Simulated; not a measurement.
# Br4N2C8, r2SCAN: a self-consistent calculation at fixed positions

Program: an electronic-structure code (development build), plane waves with its own PAW datasets. The cell is disordered. It was generated, and needn't be a real material.

## Input

Lengths are in Å, energies in eV and positions fractional. Keys for the starting density, mixing and convergence are left out.

```yaml
crystal:
  lattice:
    - [5.654185, -0.191969, 0.783504]
    - [1.300538, 7.57946, 0.450969]
    - [0.701375, -0.840939, 6.26929]
  atoms:
    - { symbol: Br, position: [0.990802, 0.933384, 0.4704] }
    - { symbol: Br, position: [0.935777, 0.404809, 0.730722] }
    - { symbol: Br, position: [0.009105, 0.55907, 0.248371] }
    - { symbol: Br, position: [0.524239, 0.988367, 0.22843] }
    - { symbol: "N", position: [0.717396, 0.117058, 0.848307] }
    - { symbol: "N", position: [0.226147, 0.649897, 0.763046] }
    - { symbol: C, position: [0.62131, 0.232707, 0.529368] }
    - { symbol: C, position: [0.270804, 0.090903, 0.711733] }
    - { symbol: C, position: [0.432066, 0.396069, 0.892142] }
    - { symbol: C, position: [0.739402, 0.771792, 0.833439] }
    - { symbol: C, position: [0.15782, 0.209175, 0.098876] }
    - { symbol: C, position: [0.708729, 0.319557, 0.154939] }
    - { symbol: C, position: [0.566358, 0.737836, 0.518052] }
    - { symbol: C, position: [0.144414, 0.902504, 0.014288] }
kpoints:
  mp_grid: { grid: [4, 3, 3], shift: [0.0, 0.5, 0.0] }
magnetization:
  spin_polarized: false
scf:
  occupations: { method: fermi_dirac, width: 0.0138 }
  lower_state_search: "off"
hamiltonian:
  pseudopotentials: { kind: paw }
  xc: r2scan
total_charge: 1
basis:
  ecutwfc: 500
```

## Result

- Free energy: -13897.2987 eV per cell, -992.6642 eV per atom (its zero depends on the PAW datasets)
- Energy extrapolated to zero smearing: -13897.2950 eV per cell
- Valence electrons: 69
- k-points at the start of the run: 19
- Spin: not polarised

Electrons near each atom are the smooth valence density's integral over a sphere (radii in Å: Br 1.40, N 1.02, C 1.06). The spheres may overlap, only waves up to 11 Å⁻¹ are summed, and the values aren't ionic charges.

| Atom | Electrons |
|---|---|
| Br 1 | 5.75 |
| Br 2 | 5.72 |
| Br 3 | 5.78 |
| Br 4 | 5.76 |
| N 5 | 4.11 |
| N 6 | 4.08 |
| C 7 | 2.82 |
| C 8 | 2.82 |
| C 9 | 2.81 |
| C 10 | 2.77 |
| C 11 | 2.85 |
| C 12 | 2.80 |
| C 13 | 2.80 |
| C 14 | 2.79 |

Long-wave Fourier components of the smooth valence density, as its integral over the cell times exp(-iG·r), in electrons:

| h k l | d, Å | Re | Im |
|---|---|---|---|
| 0 1 0 | 7.592 | 4.64 | -2.84 |
| 0 0 1 | 6.138 | 2.44 | 5.72 |
| 1 0 0 | 5.460 | 4.03 | 2.85 |
| 0 1 -1 | 5.006 | -2.41 | -1.52 |
| 1 1 0 | 4.815 | -1.32 | 3.60 |
| 1 0 1 | 4.734 | -0.03 | -3.34 |
| 0 1 1 | 4.570 | -1.01 | -7.55 |
| 1 1 1 | 4.145 | -1.63 | 6.06 |
| 1 -1 0 | 4.129 | -8.65 | -2.44 |
| 1 -1 1 | 3.901 | -4.82 | 1.75 |
| 0 2 0 | 3.796 | 1.14 | 0.02 |
| 1 0 -1 | 3.638 | -1.06 | -2.02 |
| 1 1 -1 | 3.510 | 0.92 | -3.35 |
| 1 2 0 | 3.382 | 1.53 | -2.01 |

This state isn't known to be the ground state.
